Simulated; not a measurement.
# Cs2Fe2S8, a composed functional: a self-consistent calculation at fixed positions

Program: an electronic-structure code (development build), plane waves with its own PAW datasets. The cell is a known structure type with other elements put in, at an estimated volume. It was generated, and needn't be a real material.

## Input

Lengths are in Å, energies in eV and positions fractional. Keys for the starting density, mixing and convergence are left out.

```yaml
crystal:
  lattice:
    - [5.46388024, 0.0, 0.0]
    - [-2.53195918, 6.82756326, 0.0]
    - [-1.11473286, -2.97140141, 8.64434885]
  atoms:
    - { symbol: Cs, position: [0.37517, 0.64348, 0.25853] }
    - { symbol: Cs, position: [0.62483, 0.35652, 0.74147] }
    - { symbol: Fe, position: [0.2537, 0.0084, 0.0099] }
    - { symbol: Fe, position: [0.7463, 0.9916, 0.9901] }
    - { symbol: S, position: [0.0118, 0.0825, 0.8176] }
    - { symbol: S, position: [0.9882, 0.9175, 0.1824] }
    - { symbol: S, position: [0.6742, 0.2811, 0.1364] }
    - { symbol: S, position: [0.3258, 0.7189, 0.8636] }
    - { symbol: S, position: [0.0858, 0.186, 0.3682] }
    - { symbol: S, position: [0.9142, 0.814, 0.6318] }
    - { symbol: S, position: [0.7403, 0.2422, 0.3517] }
    - { symbol: S, position: [0.2597, 0.7578, 0.6483] }
kpoints:
  mp_grid: { grid: [4, 3, 2], shift: [0.5, 0.5, 0.5] }
magnetization:
  spin_polarized: false
scf:
  occupations: { method: fermi_dirac, width: 0.0188 }
  lower_state_search: "off"
hamiltonian:
  pseudopotentials: { kind: paw }
  xc: { exchange: { pbe: 0.33, b88: 0.67 }, correlation: lyp }
basis:
  ecutwfc: 420
```

## Result

- Free energy: -27582.3268 eV per cell, -2298.5272 eV per atom (its zero depends on the PAW datasets)
- Energy extrapolated to zero smearing: -27582.3185 eV per cell
- Valence electrons: 98
- k-points at the start of the run: 12
- Spin: not polarised

Electrons near each atom are the smooth valence density's integral over a sphere (radii in Å: Cs 1.40, Fe 1.40, S 1.32). The spheres may overlap, only waves up to 11 Å⁻¹ are summed, and the values aren't ionic charges.

| Atom | Electrons |
|---|---|
| Cs 1 | 6.68 |
| Cs 2 | 6.68 |
| Fe 3 | 15.68 |
| Fe 4 | 15.68 |
| S 5 | 5.48 |
| S 6 | 5.48 |
| S 7 | 5.48 |
| S 8 | 5.48 |
| S 9 | 5.53 |
| S 10 | 5.53 |
| S 11 | 5.54 |
| S 12 | 5.54 |

Long-wave Fourier components of the smooth valence density, as its integral over the cell times exp(-iG·r), in electrons:

| h k l | d, Å | Re | Im |
|---|---|---|---|
| 0 0 1 | 8.644 | 27.5 | 0.00 |
| 0 1 0 | 6.457 | 32.1 | 0.00 |
| 0 1 -1 | 6.235 | 36.1 | 0.00 |
| 1 -1 0 | 5.020 | -1.09 | 0.00 |
| 1 0 0 | 4.981 | 3.05 | 0.00 |
| 1 0 -1 | 4.832 | -4.43 | 0.00 |
| 0 1 1 | 4.517 | 20.8 | 0.00 |
| 1 -1 1 | 4.374 | 4.99 | 0.00 |
| 0 0 2 | 4.322 | 7.19 | 0.00 |
| 1 -1 -1 | 4.309 | -4.66 | 0.00 |
| 0 1 -2 | 4.295 | 19.1 | 0.00 |
| 1 0 1 | 3.936 | -3.02 | 0.00 |
| 1 0 -2 | 3.724 | 0.06 | 0.00 |
| 1 1 -1 | 3.541 | 2.69 | 0.00 |

This state isn't known to be the ground state.
